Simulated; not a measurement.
# Mo2Rb4O7, PBE: a self-consistent calculation at fixed positions

Program: an electronic-structure code (development build), plane waves with its own PAW datasets. The cell is a crystal's, with a point defect. It was generated, and needn't be a real material.

## Input

Lengths are in Å, energies in eV and positions fractional. Keys for the starting density, mixing and convergence are left out.

```yaml
crystal:
  lattice:
    - [-0.00747, 6.168027, 0.090815]
    - [6.282013, -3.091672, -0.109246]
    - [3.393764, -0.106731, -7.039529]
  atoms:
    - { symbol: Mo, position: [0.1899, 0.353126, 0.758683] }
    - { symbol: Mo, position: [0.821709, 0.651238, 0.233994] }
    - { symbol: Rb, position: [0.529499, 0.033081, 0.772841] }
    - { symbol: Rb, position: [0.496676, 0.979782, 0.247904] }
    - { symbol: O, position: [0.358618, 0.688221, 0.613995] }
    - { symbol: O, position: [0.683156, 0.353135, 0.363876] }
    - { symbol: O, position: [0.077452, 0.157234, 0.633574] }
    - { symbol: O, position: [0.913832, 0.836705, 0.332725] }
    - { symbol: Rb, position: [0.840495, 0.704172, 0.715288] }
    - { symbol: Rb, position: [0.147976, 0.308614, 0.263432] }
    - { symbol: O, position: [0.373983, 0.261052, 0.933037] }
    - { symbol: O, position: [0.106547, 0.710269, 0.075226] }
    - { symbol: O, position: [0.882992, 0.270311, 0.921305] }
kpoints:
  mp_grid: { grid: [4, 3, 3], shift: [0.5, 0.5, 0.0] }
magnetization:
  spin_polarized: false
scf:
  occupations: { method: fermi_dirac }
  lower_state_search: "off"
hamiltonian:
  pseudopotentials: { kind: paw }
  xc: pbe
basis:
  ecutwfc: 420
```

## Result

- Free energy: -26958.0440 eV per cell, -2073.6957 eV per atom (its zero depends on the PAW datasets)
- Energy extrapolated to zero smearing: -26958.0037 eV per cell
- Valence electrons: 106
- k-points at the start of the run: 18
- Spin: not polarised

Electrons near each atom are the smooth valence density's integral over a sphere (radii in Å: Mo 1.40, Rb 1.40, O 0.95). The spheres may overlap, only waves up to 11 Å⁻¹ are summed, and the values aren't ionic charges.

| Atom | Electrons |
|---|---|
| Mo 1 | 13.25 |
| Mo 2 | 14.19 |
| Rb 3 | 7.50 |
| Rb 4 | 7.50 |
| O 5 | 5.60 |
| O 6 | 5.79 |
| O 7 | 5.63 |
| O 8 | 5.85 |
| Rb 9 | 7.50 |
| Rb 10 | 7.51 |
| O 11 | 5.62 |
| O 12 | 5.56 |
| O 13 | 5.52 |

Long-wave Fourier components of the smooth valence density, as its integral over the cell times exp(-iG·r), in electrons:

| h k l | d, Å | Re | Im |
|---|---|---|---|
| 0 0 1 | 7.002 | 1.63 | 0.88 |
| 0 1 1 | 5.826 | 14.7 | -4.73 |
| 0 1 0 | 5.627 | -6.23 | -4.93 |
| 1 0 0 | 5.432 | 11.8 | -1.52 |
| 1 -1 0 | 5.383 | 5.56 | -2.38 |
| 1 -1 -1 | 4.863 | 13.0 | -6.36 |
| 1 0 1 | 4.747 | 17.7 | -6.76 |
| 1 0 -1 | 3.947 | -14.7 | 0.36 |
| 1 -1 1 | 3.849 | -24.9 | -1.47 |
| 0 1 2 | 3.831 | 19.5 | -2.53 |
| 0 1 -1 | 3.664 | -15.1 | -6.39 |
| 0 0 2 | 3.501 | -30.4 | 2.25 |
| 1 -2 -1 | 3.460 | -11.2 | 1.60 |
| 1 1 1 | 3.442 | -4.81 | 6.04 |

This state isn't known to be the ground state.
